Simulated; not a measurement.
# GeSi, PBE: a self-consistent calculation at fixed positions

Program: an electronic-structure code (development build), plane waves with its own PAW datasets. The system is an isolated atom, molecule or cluster in a periodic box.

## Input

Lengths are in Å, energies in eV and positions fractional. Keys for the starting density, mixing and convergence are left out.

```yaml
crystal:
  lattice:
    - [8.976336, 0.0, 0.0]
    - [0.0, 7.637196, 0.0]
    - [0.0, 0.0, 9.811951]
  atoms:
    - { symbol: Ge, position: [0.573096239, 0.493356051, 0.402018167], spin: 1.0 }
    - { symbol: Si, position: [0.426903761, 0.506643949, 0.597981833], spin: 1.0 }
kpoints:
  mp_grid: { grid: [1, 1, 1], shift: [0.0, 0.0, 0.0] }
magnetization:
  spin_polarized: true
scf:
  occupations: { method: fermi_dirac }
hamiltonian:
  pseudopotentials: { kind: paw }
  xc: pbe
basis:
  ecutwfc: 420
```

## Result

- Free energy: -4925.8596 eV per cell, -2462.9298 eV per atom (its zero depends on the PAW datasets)
- Energy extrapolated to zero smearing: -4925.8014 eV per cell
- Valence electrons: 18
- k-points at the start of the run: 1
- Spin: collinear
- Total spin moment of the cell: about 2.0 μB

Electrons near each atom are the smooth valence density's integral over a sphere (radii in Å: Ge 1.40, Si 1.40). The spheres may overlap, only waves up to 11 Å⁻¹ are summed, and the values aren't ionic charges. The spin moments are the program's own, from other spheres that don't overlap.

| Atom | Electrons | Spin moment, μB |
|---|---|---|
| Ge 1 | 12.60 | 0.24 |
| Si 2 | 2.85 | 0.29 |

Long-wave Fourier components of the smooth valence density, as its integral over the cell times exp(-iG·r), in electrons:

| h k l | d, Å | Re | Im |
|---|---|---|---|
| 0 0 1 | 9.812 | -13.7 | -5.66 |
| 1 0 0 | 8.976 | -14.9 | 4.34 |
| 0 1 0 | 7.637 | -16.3 | -0.41 |
| 1 0 1 | 6.623 | 15.6 | 1.50 |
| 1 0 -1 | 6.623 | 7.39 | -8.48 |
| 0 1 1 | 6.027 | 12.1 | 5.86 |
| 0 1 -1 | 6.027 | 12.9 | -5.21 |
| 1 1 0 | 5.817 | 13.9 | -3.88 |
| 1 -1 0 | 5.817 | 13.3 | -4.60 |
| 1 1 1 | 5.004 | -14.2 | -1.86 |
| 1 1 -1 | 5.004 | -7.30 | 8.11 |
| 1 -1 1 | 5.004 | -14.3 | -1.08 |
| 1 -1 -1 | 5.004 | -6.24 | 8.48 |
| 0 0 2 | 4.906 | 4.69 | 8.87 |

This state isn't known to be the ground state.
